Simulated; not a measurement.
# LaAg2, RPBE: a self-consistent calculation at fixed positions

Program: an electronic-structure code (development build), plane waves with its own PAW datasets. The cell is a known structure type with other elements put in, at an estimated volume. It was generated, and needn't be a real material.

## Input

Lengths are in Å, energies in eV and positions fractional. Keys for the starting density, mixing and convergence are left out.

```yaml
crystal:
  lattice:
    - [0.0, 3.110036, 3.110036]
    - [3.110036, 0.0, 3.110036]
    - [3.110036, 3.110036, 0.0]
  atoms:
    - { symbol: La, position: [0.0, 0.0, 0.0] }
    - { symbol: Ag, position: [0.25, 0.25, 0.25] }
    - { symbol: Ag, position: [0.75, 0.75, 0.75] }
kpoints:
  mp_grid: { grid: [5, 5, 5], shift: [0.0, 0.0, 0.0] }
magnetization:
  spin_polarized: false
scf:
  occupations: { method: fermi_dirac }
  lower_state_search: "off"
hamiltonian:
  pseudopotentials: { kind: paw }
  xc: rpbe
basis:
  ecutwfc: 420
```

## Result

- Free energy: -21452.8456 eV per cell, -7150.9485 eV per atom (its zero depends on the PAW datasets)
- Energy extrapolated to zero smearing: -21452.8099 eV per cell
- Valence electrons: 49
- k-points at the start of the run: 10
- Spin: not polarised

Electrons near each atom are the smooth valence density's integral over a sphere (radii in Å: La 1.40, Ag 1.40). The spheres may overlap, only waves up to 11 Å⁻¹ are summed, and the values aren't ionic charges.

| Atom | Electrons |
|---|---|
| La 1 | 8.74 |
| Ag 2 | 18.45 |
| Ag 3 | 18.45 |

Long-wave Fourier components of the smooth valence density, as its integral over the cell times exp(-iG·r), in electrons:

| h k l | d, Å | Re | Im |
|---|---|---|---|
| 0 0 1 | 3.591 | 5.25 | 0.00 |
| 0 1 0 | 3.591 | 5.25 | 0.00 |
| 1 0 0 | 3.591 | 5.25 | 0.00 |
| 1 1 1 | 3.591 | 5.25 | 0.00 |
| 0 1 1 | 3.110 | -21.5 | 0.00 |
| 1 0 1 | 3.110 | -21.5 | 0.00 |
| 1 1 0 | 3.110 | -21.5 | 0.00 |
| 0 1 -1 | 2.199 | 20.8 | 0.00 |
| 1 0 -1 | 2.199 | 20.8 | 0.00 |
| 1 1 2 | 2.199 | 20.8 | 0.00 |
| 1 2 1 | 2.199 | 20.8 | 0.00 |
| 1 -1 0 | 2.199 | 20.8 | 0.00 |
| 2 1 1 | 2.199 | 20.8 | 0.00 |
| 0 1 2 | 1.875 | 0.98 | 0.00 |

This state isn't known to be the ground state.
